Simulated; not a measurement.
# Sc2Fe2O6, PBE: a self-consistent calculation at fixed positions

Program: an electronic-structure code (development build), plane waves with its own PAW datasets. The cell matches entry 4122825 of the Crystallography Open Database, at 1.002 times its volume per atom.

## Input

Lengths are in Å, energies in eV and positions fractional. Keys for the starting density, mixing and convergence are left out.

```yaml
crystal:
  lattice:
    - [2.600583, 4.504342, 0.0]
    - [-2.600583, 4.504342, 0.0]
    - [0.0, -3.002891, 4.649333]
  atoms:
    - { symbol: Sc, position: [0.2105, 0.2105, 0.6315] }
    - { symbol: Sc, position: [0.7105, 0.7105, 0.1315] }
    - { symbol: Fe, position: [0.0, 0.0, 0.0] }
    - { symbol: Fe, position: [0.5, 0.5, 0.5] }
    - { symbol: O, position: [0.1205, 0.3997, 0.3135] }
    - { symbol: O, position: [0.7933, 0.1205, 0.3135] }
    - { symbol: O, position: [0.3997, 0.7933, 0.3135] }
    - { symbol: O, position: [0.2933, 0.8997, 0.8135] }
    - { symbol: O, position: [0.8997, 0.6205, 0.8135] }
    - { symbol: O, position: [0.6205, 0.2933, 0.8135] }
kpoints:
  mp_grid: { grid: [4, 4, 4], shift: [0.0, 0.0, 0.0] }
magnetization:
  spin_polarized: false
scf:
  occupations: { method: fermi_dirac }
  lower_state_search: "off"
hamiltonian:
  pseudopotentials: { kind: paw }
  xc: pbe
basis:
  ecutwfc: 420
```

## Result

- Free energy: -16644.2504 eV per cell, -1664.4250 eV per atom (its zero depends on the PAW datasets)
- Energy extrapolated to zero smearing: -16644.0566 eV per cell
- Valence electrons: 90
- k-points at the start of the run: 13
- Spin: not polarised

Electrons near each atom are the smooth valence density's integral over a sphere (radii in Å: Sc 1.40, Fe 1.40, O 0.95). The spheres may overlap, only waves up to 11 Å⁻¹ are summed, and the values aren't ionic charges.

| Atom | Electrons |
|---|---|
| Sc 1 | 10.06 |
| Sc 2 | 10.06 |
| Fe 3 | 16.00 |
| Fe 4 | 16.00 |
| O 5 | 5.68 |
| O 6 | 5.68 |
| O 7 | 5.68 |
| O 8 | 5.68 |
| O 9 | 5.68 |
| O 10 | 5.68 |

Long-wave Fourier components of the smooth valence density, as its integral over the cell times exp(-iG·r), in electrons:

| h k l | d, Å | Re | Im |
|---|---|---|---|
| 1 0 -1 | 3.784 | 14.3 | 10.0 |
| 0 1 -1 | 3.784 | 14.3 | 10.0 |
| 1 1 0 | 3.784 | 14.3 | -10.0 |
| 1 0 1 | 2.757 | 24.8 | 9.44 |
| 1 1 -2 | 2.757 | 24.8 | -9.44 |
| 0 1 1 | 2.757 | 24.8 | 9.44 |
| 1 -1 0 | 2.601 | 20.3 | 0.00 |
| 2 1 -1 | 2.601 | 20.3 | 0.00 |
| 1 2 -1 | 2.601 | 20.3 | 0.00 |
| 0 0 2 | 2.325 | 3.20 | 5.73 |
| 1 -1 1 | 2.270 | 16.2 | -6.84 |
| 1 -1 -1 | 2.270 | -16.2 | -6.84 |
| 2 1 -2 | 2.270 | 16.2 | 6.84 |
| 2 1 0 | 2.270 | -16.2 | 6.84 |

This state isn't known to be the ground state.
